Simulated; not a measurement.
# SO8Zn2, r2SCAN: a self-consistent calculation at fixed positions

Program: an electronic-structure code (development build), plane waves with its own PAW datasets. The cell is a crystal's, with a point defect. It was generated, and needn't be a real material.

## Input

Lengths are in Å, energies in eV and positions fractional. Keys for the starting density, mixing and convergence are left out.

```yaml
crystal:
  lattice:
    - [-3.595077, 7.076016, 3.477326]
    - [3.602539, -0.033976, 3.55274]
    - [3.535215, 3.491403, 0.033348]
  atoms:
    - { symbol: S, position: [0.001685, 0.004384, 0.99616] }
    - { symbol: O, position: [0.43607, 0.315306, 0.886531] }
    - { symbol: O, position: [0.9417, 0.821234, 0.885749] }
    - { symbol: O, position: [0.437639, 0.318734, 0.365429] }
    - { symbol: O, position: [0.937776, 0.827317, 0.359961] }
    - { symbol: O, position: [0.182843, 0.060972, 0.874593] }
    - { symbol: O, position: [0.675627, 0.546504, 0.884359] }
    - { symbol: O, position: [0.440539, 0.801029, 0.879518] }
    - { symbol: O, position: [0.939191, 0.304019, 0.880239] }
    - { symbol: Zn, position: [0.36989, 0.126195, 0.755297] }
    - { symbol: Zn, position: [0.875364, 0.628264, 0.746724] }
kpoints:
  mp_grid: { grid: [3, 4, 5], shift: [0.5, 0.0, 0.0] }
magnetization:
  spin_polarized: false
scf:
  occupations: { method: fermi_dirac, width: 0.0199 }
  lower_state_search: "off"
hamiltonian:
  pseudopotentials: { kind: paw }
  xc: r2scan
basis:
  ecutwfc: 500
```

## Result

- Free energy: -12077.2841 eV per cell, -1097.9349 eV per atom (its zero depends on the PAW datasets)
- Energy extrapolated to zero smearing: -12077.2689 eV per cell
- Valence electrons: 78
- k-points at the start of the run: 31
- Spin: not polarised

Electrons near each atom are the smooth valence density's integral over a sphere (radii in Å: S 1.32, O 0.95, Zn 1.40). The spheres may overlap, only waves up to 11 Å⁻¹ are summed, and the values aren't ionic charges.

| Atom | Electrons |
|---|---|
| S 1 | 10.24 |
| O 2 | 5.52 |
| O 3 | 6.21 |
| O 4 | 5.53 |
| O 5 | 6.24 |
| O 6 | 6.25 |
| O 7 | 5.47 |
| O 8 | 5.46 |
| O 9 | 6.15 |
| Zn 10 | 15.97 |
| Zn 11 | 15.60 |

Long-wave Fourier components of the smooth valence density, as its integral over the cell times exp(-iG·r), in electrons:

| h k l | d, Å | Re | Im |
|---|---|---|---|
| 1 0 0 | 8.155 | 5.03 | -0.50 |
| 0 1 1 | 4.293 | 3.83 | -0.62 |
| 0 1 0 | 4.279 | 3.81 | -0.49 |
| 1 0 1 | 4.226 | 3.69 | -0.01 |
| 1 -1 0 | 4.136 | 19.7 | -32.2 |
| 1 1 1 | 4.083 | 19.3 | -31.8 |
| 2 0 0 | 4.078 | 18.4 | 32.2 |
| 0 0 1 | 4.033 | 19.3 | 31.8 |
| 1 -1 -1 | 3.566 | -13.3 | -0.59 |
| 2 0 1 | 3.523 | -12.2 | -0.41 |
| 1 1 0 | 3.517 | -12.5 | -0.06 |
| 2 -1 0 | 3.290 | 2.45 | -0.66 |
| 2 1 1 | 3.232 | 2.29 | -0.04 |
| 1 0 -1 | 3.210 | 1.79 | -0.69 |

This state isn't known to be the ground state.
